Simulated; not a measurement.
# SnLi8O6, r2SCAN: a self-consistent calculation at fixed positions

Program: an electronic-structure code (development build), plane waves with its own PAW datasets. The cell is strained, with displaced atoms. It was generated, and needn't be a real material.

## Input

Lengths are in Å, energies in eV and positions fractional. Keys for the starting density, mixing and convergence are left out.

```yaml
crystal:
  lattice:
    - [2.597942, 4.682611, 0.057004]
    - [-2.734418, 4.761405, -0.005367]
    - [0.103582, -3.120239, 4.875364]
  atoms:
    - { symbol: Sn, position: [0.012407, 0.990826, 0.001345] }
    - { symbol: Li, position: [0.459373, 0.101158, 0.335288] }
    - { symbol: Li, position: [0.789929, 0.448451, 0.345865] }
    - { symbol: Li, position: [0.120026, 0.762543, 0.318353] }
    - { symbol: Li, position: [0.562651, 0.887863, 0.666212] }
    - { symbol: Li, position: [0.237343, 0.545918, 0.664564] }
    - { symbol: Li, position: [0.879213, 0.224159, 0.668981] }
    - { symbol: Li, position: [0.306749, 0.326622, 0.974617] }
    - { symbol: Li, position: [0.678499, 0.663868, 0.989812] }
    - { symbol: O, position: [0.403884, 0.749824, 0.241307] }
    - { symbol: O, position: [0.085143, 0.405915, 0.257234] }
    - { symbol: O, position: [0.768402, 0.064837, 0.238155] }
    - { symbol: O, position: [0.615552, 0.215126, 0.743925] }
    - { symbol: O, position: [0.906544, 0.622755, 0.759868] }
    - { symbol: O, position: [0.250592, 0.922659, 0.745737] }
kpoints:
  mp_grid: { grid: [4, 4, 4], shift: [0.5, 0.5, 0.0] }
magnetization:
  spin_polarized: false
scf:
  occupations: { method: fermi_dirac, width: 0.107 }
  lower_state_search: "off"
hamiltonian:
  pseudopotentials: { kind: paw }
  xc: r2scan
basis:
  ecutwfc: 500
```

## Result

- Free energy: -11104.1456 eV per cell, -740.2764 eV per atom (its zero depends on the PAW datasets)
- Energy extrapolated to zero smearing: -11104.1456 eV per cell
- Valence electrons: 74
- k-points at the start of the run: 32
- Spin: not polarised

Electrons near each atom are the smooth valence density's integral over a sphere (radii in Å: Sn 1.40, Li 1.40, O 0.95). The spheres may overlap, only waves up to 11 Å⁻¹ are summed, and the values aren't ionic charges.

| Atom | Electrons |
|---|---|
| Sn 1 | 12.79 |
| Li 2 | 4.38 |
| Li 3 | 4.44 |
| Li 4 | 4.82 |
| Li 5 | 5.17 |
| Li 6 | 4.17 |
| Li 7 | 4.65 |
| Li 8 | 3.19 |
| Li 9 | 3.25 |
| O 10 | 5.79 |
| O 11 | 5.77 |
| O 12 | 5.79 |
| O 13 | 5.81 |
| O 14 | 5.83 |
| O 15 | 5.77 |

Long-wave Fourier components of the smooth valence density, as the integral over the cell of the density times exp(-iG·r), in electrons:

| h k l | d, Å | Re | Im |
|---|---|---|---|
| 0 0 1 | 4.891 | 8.85 | 0.43 |
| 1 1 -1 | 4.478 | 9.04 | 0.49 |
| 0 1 0 | 4.457 | 10.6 | 1.89 |
| 1 0 0 | 4.408 | 9.55 | 0.10 |
| 1 1 0 | 3.991 | 7.19 | 0.71 |
| 0 1 -1 | 3.986 | 8.20 | 0.03 |
| 1 0 -1 | 3.842 | 9.79 | 0.34 |
| 1 0 1 | 2.901 | 5.12 | -1.31 |
| 1 1 -2 | 2.880 | 4.94 | 1.34 |
| 0 1 1 | 2.871 | 6.18 | 2.18 |
| 1 2 -1 | 2.745 | -9.11 | 0.61 |
| 2 1 -1 | 2.675 | -5.50 | 0.51 |
| 1 -1 0 | 2.665 | -6.67 | 0.52 |
| 0 1 -2 | 2.507 | 2.96 | 1.22 |

This state isn't known to be the ground state.
